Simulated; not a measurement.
# Tl4Ta4Rh4, PBE: a self-consistent calculation at fixed positions

Program: an electronic-structure code (development build), plane waves with its own PAW datasets. The cell is a known structure type with other elements put in, then strained and with its atoms displaced. It was generated, and needn't be a real material.

## Input

Lengths are in Å, energies in eV and positions fractional. Keys for the starting density, mixing and convergence are left out.

```yaml
crystal:
  lattice:
    - [7.07188, 0.051494, 0.10232]
    - [0.030309, 4.189909, 0.008086]
    - [0.1173, 0.015749, 8.148291]
  atoms:
    - { symbol: Tl, position: [0.801821, 0.280805, 0.622241] }
    - { symbol: Tl, position: [0.72948, 0.778028, 0.119093] }
    - { symbol: Tl, position: [0.312095, 0.201922, 0.887466] }
    - { symbol: Tl, position: [0.223154, 0.739229, 0.356206] }
    - { symbol: Ta, position: [0.000514, 0.310887, 0.192494] }
    - { symbol: Ta, position: [0.468871, 0.770399, 0.686172] }
    - { symbol: Ta, position: [0.54212, 0.232618, 0.324421] }
    - { symbol: Ta, position: [0.916323, 0.724261, 0.83086] }
    - { symbol: Rh, position: [0.119166, 0.25042, 0.57005] }
    - { symbol: Rh, position: [0.353879, 0.73259, 0.069245] }
    - { symbol: Rh, position: [0.640732, 0.24506, 0.913804] }
    - { symbol: Rh, position: [0.884538, 0.736894, 0.445666] }
kpoints:
  mp_grid: { grid: [3, 4, 3], shift: [0.0, 0.0, 0.5] }
magnetization:
  spin_polarized: false
scf:
  occupations: { method: fermi_dirac, width: 0.021 }
  lower_state_search: "off"
hamiltonian:
  pseudopotentials: { kind: paw }
  xc: pbe
basis:
  ecutwfc: 420
```

## Result

- Free energy: -111105.8244 eV per cell, -9258.8187 eV per atom (its zero depends on the PAW datasets)
- Energy extrapolated to zero smearing: -111105.8156 eV per cell
- Valence electrons: 172
- k-points at the start of the run: 19
- Spin: not polarised

Electrons near each atom are the smooth valence density's integral over a sphere (radii in Å: Tl 1.40, Ta 1.40, Rh 1.40). The spheres may overlap, only waves up to 11 Å⁻¹ are summed, and the values aren't ionic charges.

| Atom | Electrons |
|---|---|
| Tl 1 | 11.98 |
| Tl 2 | 11.72 |
| Tl 3 | 11.78 |
| Tl 4 | 11.71 |
| Ta 5 | 10.84 |
| Ta 6 | 10.78 |
| Ta 7 | 10.73 |
| Ta 8 | 10.89 |
| Rh 9 | 16.34 |
| Rh 10 | 16.34 |
| Rh 11 | 16.46 |
| Rh 12 | 16.39 |

Long-wave Fourier components of the smooth valence density, as its integral over the cell times exp(-iG·r), in electrons:

| h k l | d, Å | Re | Im |
|---|---|---|---|
| 0 0 1 | 8.146 | 0.47 | 1.12 |
| 1 0 0 | 7.069 | 2.57 | 6.11 |
| 1 0 1 | 5.417 | -32.4 | -2.55 |
| 1 0 -1 | 5.264 | -21.9 | 3.66 |
| 0 1 0 | 4.190 | -2.88 | 0.86 |
| 0 0 2 | 4.073 | 11.2 | 1.74 |
| 0 1 1 | 3.731 | 18.2 | 5.56 |
| 0 1 -1 | 3.720 | -14.0 | -0.31 |
| 1 1 0 | 3.627 | -5.09 | -1.11 |
| 1 -1 0 | 3.582 | -10.6 | -2.26 |
| 1 0 2 | 3.574 | 1.68 | -7.15 |
| 2 0 0 | 3.535 | -5.73 | 11.3 |
| 1 0 -2 | 3.486 | 6.25 | 4.00 |
| 1 1 1 | 3.336 | 12.5 | 0.27 |

This state isn't known to be the ground state.
